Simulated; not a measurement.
# Rh3EuB, PBE: a self-consistent calculation at fixed positions

Program: an electronic-structure code (development build), plane waves with its own PAW datasets. The cell matches entry 1511116 of the Crystallography Open Database, at 0.996 times its volume per atom.

## Input

Lengths are in Å, energies in eV and positions fractional. Keys for the starting density, mixing and convergence are left out.

```yaml
crystal:
  lattice:
    - [4.182377, 0.0, 0.0]
    - [0.0, 4.182377, 0.0]
    - [0.0, 0.0, 4.182377]
  atoms:
    - { symbol: Rh, position: [0.0, 0.5, 0.5] }
    - { symbol: Rh, position: [0.5, 0.0, 0.5] }
    - { symbol: Rh, position: [0.5, 0.5, 0.0] }
    - { symbol: Eu, position: [0.0, 0.0, 0.0] }
    - { symbol: B, position: [0.5, 0.5, 0.5] }
kpoints:
  mp_grid: { grid: [4, 4, 4], shift: [0.5, 0.5, 0.5] }
magnetization:
  spin_polarized: false
scf:
  occupations: { method: fermi_dirac }
  lower_state_search: "off"
hamiltonian:
  pseudopotentials: { kind: paw }
  xc: pbe
basis:
  ecutwfc: 420
```

## Result

- Free energy: -28127.7082 eV per cell, -5625.5416 eV per atom (its zero depends on the PAW datasets)
- Energy extrapolated to zero smearing: -28127.2346 eV per cell
- Valence electrons: 71
- k-points at the start of the run: 4
- Spin: not polarised

Electrons near each atom are the smooth valence density's integral over a sphere (radii in Å: Rh 1.40, Eu 1.40, B 1.15). The spheres may overlap, only waves up to 11 Å⁻¹ are summed, and the values aren't ionic charges.

| Atom | Electrons |
|---|---|
| Rh 1 | 16.48 |
| Rh 2 | 16.48 |
| Rh 3 | 16.48 |
| Eu 4 | 14.91 |
| B 5 | 3.44 |

Long-wave Fourier components of the smooth valence density, as its integral over the cell times exp(-iG·r), in electrons:

| h k l | d, Å | Re | Im |
|---|---|---|---|
| 0 0 1 | 4.182 | -2.97 | 0.00 |
| 0 1 0 | 4.182 | -2.97 | 0.00 |
| 1 0 0 | 4.182 | -2.97 | 0.00 |
| 0 1 1 | 2.957 | 0.18 | 0.00 |
| 0 1 -1 | 2.957 | 0.18 | 0.00 |
| 1 0 1 | 2.957 | 0.18 | 0.00 |
| 1 0 -1 | 2.957 | 0.18 | 0.00 |
| 1 1 0 | 2.957 | 0.18 | 0.00 |
| 1 -1 0 | 2.957 | 0.18 | 0.00 |
| 1 1 1 | 2.415 | 32.5 | 0.00 |
| 1 1 -1 | 2.415 | 32.5 | 0.00 |
| 1 -1 1 | 2.415 | 32.5 | 0.00 |
| 1 -1 -1 | 2.415 | 32.5 | 0.00 |
| 0 0 2 | 2.091 | 28.1 | 0.00 |

This state isn't known to be the ground state.
